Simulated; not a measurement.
# LaPb2, PBE: a self-consistent calculation at fixed positions

Program: an electronic-structure code (development build), plane waves with its own PAW datasets. The cell is a known structure type with other elements put in, at an estimated volume. It was generated, and needn't be a real material.

## Input

Lengths are in Å, energies in eV and positions fractional. Keys for the starting density, mixing and convergence are left out.

```yaml
crystal:
  lattice:
    - [0.0, 3.608553, 0.0]
    - [3.608553, 0.0, 0.0]
    - [1.804276, 1.804276, -6.426757]
  atoms:
    - { symbol: La, position: [0.0, 0.0, 0.0] }
    - { symbol: Pb, position: [0.365, 0.365, 0.27] }
    - { symbol: Pb, position: [0.635, 0.635, 0.73] }
kpoints:
  mp_grid: { grid: [5, 5, 3], shift: [0.0, 0.0, 0.0] }
magnetization:
  spin_polarized: false
scf:
  occupations: { method: fermi_dirac, width: 0.0145 }
  lower_state_search: "off"
hamiltonian:
  pseudopotentials: { kind: paw }
  xc: pbe
basis:
  ecutwfc: 420
```

## Result

- Free energy: -30061.9719 eV per cell, -10020.6573 eV per atom (its zero depends on the PAW datasets)
- Energy extrapolated to zero smearing: -30061.9707 eV per cell
- Valence electrons: 39
- k-points at the start of the run: 24
- Spin: not polarised

Electrons near each atom are the smooth valence density's integral over a sphere (radii in Å: La 1.40, Pb 1.40). The spheres may overlap, only waves up to 11 Å⁻¹ are summed, and the values aren't ionic charges.

| Atom | Electrons |
|---|---|
| La 1 | 8.53 |
| Pb 2 | 12.15 |
| Pb 3 | 12.15 |

Long-wave Fourier components of the smooth valence density, as its integral over the cell times exp(-iG·r), in electrons:

| h k l | d, Å | Re | Im |
|---|---|---|---|
| 0 0 1 | 6.427 | 5.60 | 0.00 |
| 0 1 0 | 3.474 | -6.33 | 0.00 |
| 0 1 1 | 3.474 | -6.33 | 0.00 |
| 1 0 0 | 3.474 | -6.33 | 0.00 |
| 1 0 1 | 3.474 | -6.33 | 0.00 |
| 0 0 2 | 3.213 | -11.0 | 0.00 |
| 0 1 2 | 2.760 | 14.7 | 0.00 |
| 0 1 -1 | 2.760 | 14.7 | 0.00 |
| 1 0 2 | 2.760 | 14.7 | 0.00 |
| 1 0 -1 | 2.760 | 14.7 | 0.00 |
| 1 1 1 | 2.552 | 15.0 | 0.00 |
| 1 -1 0 | 2.552 | 15.0 | 0.00 |
| 1 1 0 | 2.372 | 1.02 | 0.00 |
| 1 1 2 | 2.372 | 1.03 | 0.00 |

This state isn't known to be the ground state.
